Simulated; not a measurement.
# I6HfAg2, PBE: a self-consistent calculation at fixed positions

Program: an electronic-structure code (development build), plane waves with its own PAW datasets. The cell is a known structure type with other elements put in, then strained and with its atoms displaced. It was generated, and needn't be a real material.

## Input

Lengths are in Å, energies in eV and positions fractional. Keys for the starting density, mixing and convergence are left out.

```yaml
crystal:
  lattice:
    - [0.001953, 5.634461, 5.497164]
    - [5.82726, -0.104058, 5.603175]
    - [5.721009, 5.634222, 0.002192]
  atoms:
    - { symbol: I, position: [0.766077, 0.267852, 0.238289] }
    - { symbol: I, position: [0.268608, 0.737884, 0.22185] }
    - { symbol: I, position: [0.286498, 0.754778, 0.757125] }
    - { symbol: I, position: [0.752241, 0.233342, 0.790136] }
    - { symbol: I, position: [0.296444, 0.208805, 0.750533] }
    - { symbol: I, position: [0.72737, 0.779586, 0.24283] }
    - { symbol: Hf, position: [0.987596, 0.010876, 0.995984] }
    - { symbol: Ag, position: [0.266235, 0.244561, 0.255131] }
    - { symbol: Ag, position: [0.744257, 0.748599, 0.761789] }
kpoints:
  mp_grid: { grid: [3, 3, 3], shift: [0.5, 0.5, 0.5] }
magnetization:
  spin_polarized: false
scf:
  occupations: { method: fermi_dirac }
  lower_state_search: "off"
hamiltonian:
  pseudopotentials: { kind: paw }
  xc: pbe
basis:
  ecutwfc: 420
```

## Result

- Free energy: -75981.3804 eV per cell, -8442.3756 eV per atom (its zero depends on the PAW datasets)
- Energy extrapolated to zero smearing: -75981.3633 eV per cell
- Valence electrons: 166
- k-points at the start of the run: 14
- Spin: not polarised

Electrons near each atom are the smooth valence density's integral over a sphere (radii in Å: I 1.40, Hf 1.40, Ag 1.40). The spheres may overlap, only waves up to 11 Å⁻¹ are summed, and the values aren't ionic charges.

| Atom | Electrons |
|---|---|
| I 1 | 15.08 |
| I 2 | 15.09 |
| I 3 | 15.09 |
| I 4 | 15.22 |
| I 5 | 15.11 |
| I 6 | 15.13 |
| Hf 7 | 23.97 |
| Ag 8 | 17.63 |
| Ag 9 | 17.63 |

Long-wave Fourier components of the smooth valence density, as its integral over the cell times exp(-iG·r), in electrons:

| h k l | d, Å | Re | Im |
|---|---|---|---|
| 0 1 0 | 6.666 | 29.7 | -1.16 |
| 1 1 1 | 6.505 | 30.8 | 0.04 |
| 0 0 1 | 6.504 | 32.9 | 0.31 |
| 1 0 0 | 6.499 | 11.0 | 2.66 |
| 0 1 1 | 5.772 | 17.2 | 4.86 |
| 1 0 1 | 5.685 | 17.5 | 2.31 |
| 1 1 0 | 5.548 | 17.3 | -4.30 |
| 1 -1 0 | 4.087 | 22.6 | 5.16 |
| 1 2 1 | 4.038 | 26.2 | 6.73 |
| 1 1 2 | 4.014 | 27.1 | 4.07 |
| 0 1 -1 | 4.007 | 26.1 | -5.27 |
| 1 0 -1 | 3.962 | 24.6 | 7.80 |
| 2 1 1 | 3.935 | 23.1 | -5.55 |
| 0 2 1 | 3.505 | 23.1 | -1.88 |

This state isn't known to be the ground state.
